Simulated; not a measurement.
# Am2Br2O2, a composed functional: a self-consistent calculation at fixed positions

Program: an electronic-structure code (development build), plane waves with its own PAW datasets. The cell matches entry 1530991 of the Crystallography Open Database, at 1.040 times its volume per atom.

## Input

Lengths are in Å, energies in eV and positions fractional. Keys for the starting density, mixing and convergence are left out.

```yaml
crystal:
  lattice:
    - [4.034231, 0.0, 0.0]
    - [0.0, 4.034231, 0.0]
    - [0.0, 0.0, 7.744264]
  atoms:
    - { symbol: Am, position: [0.0, 0.5, 0.1789], spin: 6.0 }
    - { symbol: Am, position: [0.5, 0.0, 0.8211], spin: -6.0 }
    - { symbol: Br, position: [0.0, 0.5, 0.6183] }
    - { symbol: Br, position: [0.5, 0.0, 0.3817] }
    - { symbol: O, position: [0.0, 0.0, 0.0] }
    - { symbol: O, position: [0.5, 0.5, 0.0] }
kpoints:
  mp_grid: { grid: [5, 5, 3], shift: [0, 0, 0] }
magnetization:
  spin_polarized: true
scf:
  occupations: { method: cold, width: 0.1798 }
hamiltonian:
  pseudopotentials: { kind: paw }
  xc:
    exchange: pbe
    correlation: pbe
    exx: { coeff: 0.367, omega: 0.243 }
basis:
  ecutwfc: 420
```

## Result

- Free energy: -37941.3318 eV per cell, -6323.5553 eV per atom (its zero depends on the PAW datasets)
- Energy extrapolated to zero smearing: -37941.3318 eV per cell
- Valence electrons: 60
- k-points at the start of the run: 12
- Spin: collinear
- Total spin moment of the cell: about 0.0 μB

Electrons near each atom are the smooth valence density's integral over a sphere (radii in Å: Am 1.40, Br 1.40, O 0.95). The spheres may overlap, only waves up to 11 Å⁻¹ are summed, and the values aren't ionic charges. The spin moments are the program's own, from other spheres that don't overlap.

| Atom | Electrons | Spin moment, μB |
|---|---|---|
| Am 1 | 14.13 | 5.57 |
| Am 2 | 14.13 | -5.57 |
| Br 3 | 6.16 | 0.01 |
| Br 4 | 6.16 | -0.01 |
| O 5 | 5.70 | 0.00 |
| O 6 | 5.70 | 0.00 |

Long-wave Fourier components of the smooth valence density, as the integral over the cell of the density times exp(-iG·r), in electrons:

| h k l | d, Å | Re | Im |
|---|---|---|---|
| 0 0 1 | 7.744 | 15.6 | 0.00 |
| 0 0 2 | 3.872 | -2.33 | 0.00 |
| 0 1 1 | 3.578 | 0.00 | 13.1 |
| 0 1 -1 | 3.578 | 0.00 | -13.1 |
| 1 0 1 | 3.578 | 0.00 | -13.1 |
| 1 0 -1 | 3.578 | 0.00 | 13.1 |
| 1 1 0 | 2.853 | -12.6 | 0.00 |
| 1 -1 0 | 2.853 | -12.6 | 0.00 |
| 0 1 2 | 2.794 | 0.00 | 17.3 |
| 0 1 -2 | 2.794 | 0.00 | -17.3 |
| 1 0 2 | 2.794 | 0.00 | -17.3 |
| 1 0 -2 | 2.794 | 0.00 | 17.3 |
| 1 1 1 | 2.677 | 5.29 | 0.00 |
| 1 1 -1 | 2.677 | 5.29 | 0.00 |

This state isn't known to be the ground state. An open f shell has many self-consistent states, and a run often ends in a higher one.
